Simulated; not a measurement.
# S6P2Cs2, r2SCAN: a self-consistent calculation at fixed positions

Program: an electronic-structure code (development build), plane waves with its own PAW datasets. The cell is a known structure type with other elements put in, at an estimated volume. It was generated, and needn't be a real material.

## Input

Lengths are in Å, energies in eV and positions fractional. Keys for the starting density, mixing and convergence are left out.

```yaml
crystal:
  lattice:
    - [0.0, 7.300683, 0.0]
    - [4.201177, -3.650342, 4.776905]
    - [4.201177, 3.650342, -4.776905]
  atoms:
    - { symbol: S, position: [0.5, 0.3051, 0.3051] }
    - { symbol: S, position: [0.5, 0.6949, 0.6949] }
    - { symbol: P, position: [0.3372, 0.3372, 0.6628] }
    - { symbol: P, position: [0.6628, 0.6628, 0.3372] }
    - { symbol: Cs, position: [0.0, 0.7351, 0.7351] }
    - { symbol: Cs, position: [0.0, 0.2649, 0.2649] }
    - { symbol: S, position: [0.4647, 0.222, 0.778] }
    - { symbol: S, position: [0.9793, 0.222, 0.778] }
    - { symbol: S, position: [0.5353, 0.778, 0.222] }
    - { symbol: S, position: [0.0207, 0.778, 0.222] }
kpoints:
  mp_grid: { grid: [3, 3, 3], shift: [0.0, 0.5, 0.5] }
magnetization:
  spin_polarized: false
scf:
  occupations: { method: gaussian, width: 0.0172 }
  lower_state_search: "off"
hamiltonian:
  pseudopotentials: { kind: paw }
  xc: r2scan
basis:
  ecutwfc: 500
```

## Result

- Free energy: -18332.6261 eV per cell, -1833.2626 eV per atom (its zero depends on the PAW datasets)
- Energy extrapolated to zero smearing: -18332.6261 eV per cell
- Valence electrons: 64
- k-points at the start of the run: 8
- Spin: not polarised

Electrons near each atom are the smooth valence density's integral over a sphere (radii in Å: S 1.32, P 1.39, Cs 1.40). The spheres may overlap, only waves up to 11 Å⁻¹ are summed, and the values aren't ionic charges.

| Atom | Electrons |
|---|---|
| S 1 | 5.30 |
| S 2 | 5.30 |
| P 3 | 4.98 |
| P 4 | 4.98 |
| Cs 5 | 6.69 |
| Cs 6 | 6.69 |
| S 7 | 5.33 |
| S 8 | 5.33 |
| S 9 | 5.33 |
| S 10 | 5.33 |

Long-wave Fourier components of the smooth valence density, as its integral over the cell times exp(-iG·r), in electrons:

| h k l | d, Å | Re | Im |
|---|---|---|---|
| 0 1 0 | 6.309 | -5.07 | 0.00 |
| 0 0 1 | 6.309 | -5.07 | 0.00 |
| 1 -1 1 | 5.801 | -0.18 | 0.00 |
| 1 0 0 | 5.801 | -0.18 | 0.00 |
| 1 0 1 | 5.511 | 9.98 | 0.00 |
| 1 -1 0 | 5.511 | 9.98 | 0.00 |
| 0 1 -1 | 4.777 | 0.36 | 0.00 |
| 0 1 1 | 4.201 | 5.64 | 0.00 |
| 2 -1 1 | 3.650 | 5.25 | 0.00 |
| 1 -2 1 | 3.610 | -1.14 | 0.00 |
| 1 -1 2 | 3.610 | -1.14 | 0.00 |
| 1 0 -1 | 3.610 | -1.14 | 0.00 |
| 1 1 0 | 3.610 | -1.14 | 0.00 |
| 1 0 2 | 3.403 | -4.51 | 0.00 |

This state isn't known to be the ground state.
